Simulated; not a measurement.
# Ni3Al3Er3, r2SCAN: a self-consistent calculation at fixed positions

Program: an electronic-structure code (development build), plane waves with its own PAW datasets. The cell is a known structure type with other elements put in, at an estimated volume. It was generated, and needn't be a real material.

## Input

Lengths are in Å, energies in eV and positions fractional. Keys for the starting density, mixing and convergence are left out.

```yaml
crystal:
  lattice:
    - [6.77970611, 0.0, 0.0]
    - [-3.38985305, 5.87140143, 0.0]
    - [0.0, 0.0, 3.90604021]
  atoms:
    - { symbol: Ni, position: [0.0, 0.0, 0.5], spin: 2.0 }
    - { symbol: Al, position: [0.2458, 0.0, 0.0] }
    - { symbol: Al, position: [0.7542, 0.7542, 0.0] }
    - { symbol: Al, position: [0.0, 0.2458, 0.0] }
    - { symbol: Ni, position: [0.3333, 0.6667, 0.0], spin: 2.0 }
    - { symbol: Ni, position: [0.6667, 0.3333, 0.0], spin: 2.0 }
    - { symbol: Er, position: [0.5489, 0.0, 0.5], spin: 3.0 }
    - { symbol: Er, position: [0.4511, 0.4511, 0.5], spin: 3.0 }
    - { symbol: Er, position: [0.0, 0.5489, 0.5], spin: 3.0 }
kpoints:
  mp_grid: { grid: [3, 3, 5], shift: [0.0, 0.0, 0.5] }
magnetization:
  spin_polarized: true
scf:
  occupations: { method: cold, width: 0.0119 }
hamiltonian:
  pseudopotentials: { kind: paw }
  xc: r2scan
basis:
  ecutwfc: 500
```

## Result

- Free energy: -55460.6092 eV per cell, -6162.2899 eV per atom (its zero depends on the PAW datasets)
- Energy extrapolated to zero smearing: -55460.6092 eV per cell
- Valence electrons: 129
- k-points at the start of the run: 23 (the crystal's symmetry wasn't imposed)
- Spin: collinear
- Total spin moment of the cell: about 9.0 μB

Electrons near each atom are the smooth valence density's integral over a sphere (radii in Å: Ni 1.38, Al 1.40, Er 1.40). The spheres may overlap, only waves up to 11 Å⁻¹ are summed, and the values aren't ionic charges. The spin moments are the program's own, from other spheres that don't overlap.

| Atom | Electrons | Spin moment, μB |
|---|---|---|
| Ni 1 | 17.76 | -0.03 |
| Al 2 | 2.28 | 0.00 |
| Al 3 | 2.28 | 0.00 |
| Al 4 | 2.28 | 0.00 |
| Ni 5 | 17.87 | 0.01 |
| Ni 6 | 17.87 | 0.01 |
| Er 7 | 19.99 | 2.96 |
| Er 8 | 19.99 | 2.96 |
| Er 9 | 19.99 | 2.96 |

Long-wave Fourier components of the smooth valence density, as its integral over the cell times exp(-iG·r), in electrons:

| h k l | d, Å | Re | Im |
|---|---|---|---|
| 0 1 0 | 5.871 | -15.3 | 0.00 |
| 1 0 0 | 5.871 | -15.3 | 0.00 |
| 1 -1 0 | 5.871 | -15.3 | 0.00 |
| 0 0 1 | 3.906 | -31.3 | 0.00 |
| 1 1 0 | 3.390 | 25.5 | 16.7 |
| 1 -2 0 | 3.390 | 25.5 | 16.7 |
| 2 -1 0 | 3.390 | 25.5 | -16.7 |
| 0 1 1 | 3.252 | -14.0 | 0.00 |
| 0 1 -1 | 3.252 | -14.0 | 0.00 |
| 1 0 1 | 3.252 | -14.0 | 0.00 |
| 1 0 -1 | 3.252 | -14.0 | 0.00 |
| 1 -1 1 | 3.252 | -14.0 | 0.00 |
| 1 -1 -1 | 3.252 | -14.0 | 0.00 |
| 0 2 0 | 2.936 | 36.9 | 0.00 |

This state isn't known to be the ground state. An open f shell has many self-consistent states, and a run often ends in a higher one.
